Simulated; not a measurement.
# S4GeP, PBE: a self-consistent calculation at fixed positions

Program: an electronic-structure code (development build), plane waves with its own PAW datasets. The cell is a known structure type with other elements put in, at an estimated volume. It was generated, and needn't be a real material.

## Input

Lengths are in Å, energies in eV and positions fractional. Keys for the starting density, mixing and convergence are left out.

```yaml
crystal:
  lattice:
    - [0.0, 5.44744, 0.0]
    - [5.44744, 0.0, 0.0]
    - [2.72372, 2.72372, -4.387597]
  atoms:
    - { symbol: S, position: [0.3691, 0.4359, 0.7396] }
    - { symbol: S, position: [0.5641, 0.1087, 0.2604] }
    - { symbol: S, position: [0.8913, 0.8245, 0.7396] }
    - { symbol: S, position: [0.1755, 0.6309, 0.2604] }
    - { symbol: Ge, position: [0.0, 0.0, 0.0] }
    - { symbol: P, position: [0.25, 0.75, 0.5] }
kpoints:
  mp_grid: { grid: [4, 4, 4], shift: [0.0, 0.0, 0.5] }
magnetization:
  spin_polarized: false
scf:
  occupations: { method: fermi_dirac }
  lower_state_search: "off"
hamiltonian:
  pseudopotentials: { kind: paw }
  xc: pbe
basis:
  ecutwfc: 420
```

## Result

- Free energy: -8659.2686 eV per cell, -1443.2114 eV per atom (its zero depends on the PAW datasets)
- Energy extrapolated to zero smearing: -8659.2233 eV per cell
- Valence electrons: 43
- k-points at the start of the run: 12
- Spin: not polarised

Electrons near each atom are the smooth valence density's integral over a sphere (radii in Å: S 1.32, Ge 1.40, P 1.39). The spheres may overlap, only waves up to 11 Å⁻¹ are summed, and the values aren't ionic charges.

| Atom | Electrons |
|---|---|
| S 1 | 5.51 |
| S 2 | 5.51 |
| S 3 | 5.51 |
| S 4 | 5.51 |
| Ge 5 | 12.88 |
| P 6 | 6.05 |

Long-wave Fourier components of the smooth valence density, as its integral over the cell times exp(-iG·r), in electrons:

| h k l | d, Å | Re | Im |
|---|---|---|---|
| 0 1 0 | 4.628 | 9.92 | 5.62 |
| 0 1 1 | 4.628 | 9.92 | -5.62 |
| 1 0 0 | 4.628 | 9.92 | -5.62 |
| 1 0 1 | 4.628 | 9.92 | 5.62 |
| 0 0 1 | 4.388 | 7.24 | 0.00 |
| 1 1 1 | 3.852 | 7.91 | 0.00 |
| 1 -1 0 | 3.852 | 7.91 | 0.00 |
| 1 1 0 | 2.895 | 11.0 | 9.20 |
| 1 1 2 | 2.895 | 11.0 | -9.20 |
| 1 -1 1 | 2.895 | 11.0 | 9.20 |
| 1 -1 -1 | 2.895 | 11.0 | -9.20 |
| 0 2 1 | 2.724 | 2.80 | 0.00 |
| 2 0 1 | 2.724 | 2.80 | 0.00 |
| 0 1 2 | 2.577 | 9.54 | -0.05 |

This state isn't known to be the ground state.
